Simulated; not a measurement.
# Si6Mo3, r2SCAN: a self-consistent calculation at fixed positions

Program: an electronic-structure code (development build), plane waves with its own PAW datasets. The cell is a known structure type with other elements put in, at an estimated volume. It was generated, and needn't be a real material.

## Input

Lengths are in Å, energies in eV and positions fractional. Keys for the starting density, mixing and convergence are left out.

```yaml
crystal:
  lattice:
    - [2.38508936, 4.13109512, 0.0]
    - [-2.38508936, 4.13109512, 0.0]
    - [0.0, 0.0, 6.55051339]
  atoms:
    - { symbol: Si, position: [0.16667, 0.16663, 0.5] }
    - { symbol: Si, position: [0.83337, 0.3333, 0.83333] }
    - { symbol: Si, position: [0.6667, 0.16667, 0.16667] }
    - { symbol: Si, position: [0.83333, 0.83337, 0.5] }
    - { symbol: Si, position: [0.16663, 0.6667, 0.83333] }
    - { symbol: Si, position: [0.3333, 0.83333, 0.16667] }
    - { symbol: Mo, position: [0.5, 0.5, 0.5] }
    - { symbol: Mo, position: [0.5, 0.0, 0.83333] }
    - { symbol: Mo, position: [0.0, 0.5, 0.16667] }
kpoints:
  mp_grid: { grid: [4, 4, 3], shift: [0.0, 0.0, 0.5] }
magnetization:
  spin_polarized: false
scf:
  occupations: { method: fermi_dirac, width: 0.1272 }
  lower_state_search: "off"
hamiltonian:
  pseudopotentials: { kind: paw }
  xc: r2scan
basis:
  ecutwfc: 500
```

## Result

- Free energy: -18740.6006 eV per cell, -2082.2890 eV per atom (its zero depends on the PAW datasets)
- Energy extrapolated to zero smearing: -18740.5685 eV per cell
- Valence electrons: 66
- k-points at the start of the run: 8
- Spin: not polarised

Electrons near each atom are the smooth valence density's integral over a sphere (radii in Å: Si 1.40, Mo 1.40). The spheres may overlap, only waves up to 11 Å⁻¹ are summed, and the values aren't ionic charges.

| Atom | Electrons |
|---|---|
| Si 1 | 3.60 |
| Si 2 | 3.60 |
| Si 3 | 3.60 |
| Si 4 | 3.60 |
| Si 5 | 3.60 |
| Si 6 | 3.60 |
| Mo 7 | 12.85 |
| Mo 8 | 12.85 |
| Mo 9 | 12.85 |

Long-wave Fourier components of the smooth valence density, as its integral over the cell times exp(-iG·r), in electrons:

| h k l | d, Å | Re | Im |
|---|---|---|---|
| 1 1 0 | 4.131 | -8.02 | 0.00 |
| 0 1 0 | 4.131 | -8.02 | 0.00 |
| 1 0 0 | 4.131 | -8.02 | 0.00 |
| 1 1 1 | 3.494 | -14.8 | 0.00 |
| 1 1 -1 | 3.494 | -14.8 | 0.00 |
| 0 1 1 | 3.494 | 7.42 | 12.9 |
| 0 1 -1 | 3.494 | 7.42 | -12.9 |
| 1 0 1 | 3.494 | 7.42 | -12.9 |
| 1 0 -1 | 3.494 | 7.42 | 12.9 |
| 0 1 2 | 2.567 | -5.83 | 10.1 |
| 0 1 -2 | 2.567 | -5.83 | -10.1 |
| 1 0 2 | 2.567 | -5.83 | -10.1 |
| 1 0 -2 | 2.567 | -5.83 | 10.1 |
| 1 1 2 | 2.567 | 11.7 | 0.00 |

This state isn't known to be the ground state.
